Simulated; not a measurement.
# Be4S4Sm4, PBE: a self-consistent calculation at fixed positions

Program: an electronic-structure code (development build), plane waves with its own PAW datasets. The cell is a known structure type with other elements put in, at an estimated volume. It was generated, and needn't be a real material.

## Input

Lengths are in Å, energies in eV and positions fractional. Keys for the starting density, mixing and convergence are left out.

```yaml
crystal:
  lattice:
    - [3.89450414, 0.0, 0.0]
    - [-1.94725207, 3.37274294, 0.0]
    - [0.0, -4.49698592, 18.69476625]
  atoms:
    - { symbol: Be, position: [0.1159, 0.2318, 0.17385] }
    - { symbol: Be, position: [0.1159, 0.2318, 0.67385] }
    - { symbol: Be, position: [0.8841, 0.7682, 0.32615] }
    - { symbol: Be, position: [0.8841, 0.7682, 0.82615] }
    - { symbol: S, position: [0.3017, 0.6034, 0.45255] }
    - { symbol: S, position: [0.3017, 0.6034, 0.95255] }
    - { symbol: S, position: [0.6983, 0.3966, 0.04745] }
    - { symbol: S, position: [0.6983, 0.3966, 0.54745] }
    - { symbol: Sm, position: [0.3885, 0.777, 0.08275] }
    - { symbol: Sm, position: [0.3885, 0.777, 0.58275] }
    - { symbol: Sm, position: [0.6115, 0.223, 0.41725] }
    - { symbol: Sm, position: [0.6115, 0.223, 0.91725] }
kpoints:
  mp_grid: { grid: [5, 6, 1], shift: [0.0, 0.0, 0.0] }
magnetization:
  spin_polarized: true
scf:
  occupations: { method: fermi_dirac }
hamiltonian:
  pseudopotentials: { kind: paw }
  xc: pbe
basis:
  ecutwfc: 420
```

## Result

- Free energy: -36949.4337 eV per cell, -3079.1195 eV per atom (its zero depends on the PAW datasets)
- Energy extrapolated to zero smearing: -36949.1190 eV per cell
- Valence electrons: 96
- k-points at the start of the run: 16 (the crystal's symmetry wasn't imposed)
- Spin: collinear
- Total spin moment of the cell: about 0.0 μB

Electrons near each atom are the smooth valence density's integral over a sphere (radii in Å: Be 1.31, S 1.32, Sm 1.40). The spheres may overlap, only waves up to 11 Å⁻¹ are summed, and the values aren't ionic charges. The spin moments are the program's own, from other spheres that don't overlap.

| Atom | Electrons | Spin moment, μB |
|---|---|---|
| Be 1 | 1.29 | 0.07 |
| Be 2 | 1.29 | -0.07 |
| Be 3 | 1.29 | -0.07 |
| Be 4 | 1.29 | 0.07 |
| S 5 | 6.03 | 0.09 |
| S 6 | 6.03 | -0.09 |
| S 7 | 6.03 | -0.09 |
| S 8 | 6.03 | 0.09 |
| Sm 9 | 14.46 | 5.09 |
| Sm 10 | 14.46 | -5.09 |
| Sm 11 | 14.46 | -5.09 |
| Sm 12 | 14.46 | 5.09 |

Long-wave Fourier components of the smooth valence density, as its integral over the cell times exp(-iG·r), in electrons:

| h k l | d, Å | Re | Im |
|---|---|---|---|
| 0 0 2 | 9.347 | 44.3 | 0.00 |
| 0 0 4 | 4.674 | -18.8 | 0.00 |
| 0 1 -2 | 3.349 | -31.7 | 0.00 |
| 1 0 0 | 3.349 | -31.7 | 0.00 |
| 1 -1 0 | 3.349 | -31.7 | 0.00 |
| 0 1 0 | 3.279 | -3.15 | 0.00 |
| 1 0 -2 | 3.279 | -3.15 | 0.00 |
| 1 -1 2 | 3.279 | -3.15 | 0.00 |
| 0 0 6 | 3.116 | -37.1 | 0.00 |
| 0 1 -4 | 3.039 | -32.1 | 0.00 |
| 1 0 2 | 3.039 | -32.1 | 0.00 |
| 1 -1 -2 | 3.039 | -32.1 | 0.00 |
| 0 1 2 | 2.890 | 19.9 | 0.00 |
| 1 0 -4 | 2.890 | 19.9 | 0.00 |

This state isn't known to be the ground state. An open f shell has many self-consistent states, and a run often ends in a higher one.
